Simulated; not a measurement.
# Ru2Hf2, PBEsol: a self-consistent calculation at fixed positions

Program: an electronic-structure code (development build), plane waves with its own PAW datasets. The cell is strained, with displaced atoms. It was generated, and needn't be a real material.

## Input

Lengths are in Å, energies in eV and positions fractional. Keys for the starting density, mixing and convergence are left out.

```yaml
crystal:
  lattice:
    - [3.154795, -0.048219, -3.185217]
    - [-0.02947, 3.136298, 0.018749]
    - [3.174134, -0.010721, 3.204555]
  atoms:
    - { symbol: Ru, position: [0.994965, 0.500758, 0.50591] }
    - { symbol: Ru, position: [0.507596, 0.514497, 0.984937] }
    - { symbol: Hf, position: [0.004564, 0.983171, 0.995024] }
    - { symbol: Hf, position: [0.509052, 0.024089, 0.49924] }
kpoints:
  mp_grid: { grid: [4, 6, 4], shift: [0.0, 0.5, 0.0] }
magnetization:
  spin_polarized: false
scf:
  occupations: { method: fermi_dirac, width: 0.1037 }
  lower_state_search: "off"
hamiltonian:
  pseudopotentials: { kind: paw }
  xc: pbesol
basis:
  ecutwfc: 420
```

## Result

- Free energy: -42831.9373 eV per cell, -10707.9843 eV per atom (its zero depends on the PAW datasets)
- Energy extrapolated to zero smearing: -42831.9271 eV per cell
- Valence electrons: 84
- k-points at the start of the run: 48
- Spin: not polarised

Electrons near each atom are the smooth valence density's integral over a sphere (radii in Å: Ru 1.40, Hf 1.40). The spheres may overlap, only waves up to 11 Å⁻¹ are summed, and the values aren't ionic charges.

| Atom | Electrons |
|---|---|
| Ru 1 | 15.45 |
| Ru 2 | 15.45 |
| Hf 3 | 24.35 |
| Hf 4 | 24.35 |

Long-wave Fourier components of the smooth valence density, as its integral over the cell times exp(-iG·r), in electrons:

| h k l | d, Å | Re | Im |
|---|---|---|---|
| 0 0 1 | 4.510 | -0.06 | 2.25 |
| 1 0 0 | 4.482 | 0.03 | 1.62 |
| 1 0 -1 | 3.195 | 15.8 | -1.46 |
| 1 0 1 | 3.164 | 15.7 | -1.32 |
| 0 1 0 | 3.136 | 15.5 | 0.16 |
| 1 -1 0 | 2.596 | -0.08 | -3.52 |
| 0 1 -1 | 2.581 | 0.29 | 5.38 |
| 0 1 1 | 2.569 | 0.01 | 4.03 |
| 1 1 0 | 2.544 | 0.21 | 3.03 |
| 0 0 2 | 2.255 | 41.3 | 1.78 |
| 1 -1 -1 | 2.251 | 41.1 | -0.88 |
| 1 -1 1 | 2.248 | 41.1 | 0.89 |
| 2 0 0 | 2.241 | 40.9 | -2.56 |
| 1 1 -1 | 2.225 | 40.2 | -3.39 |

This state isn't known to be the ground state.
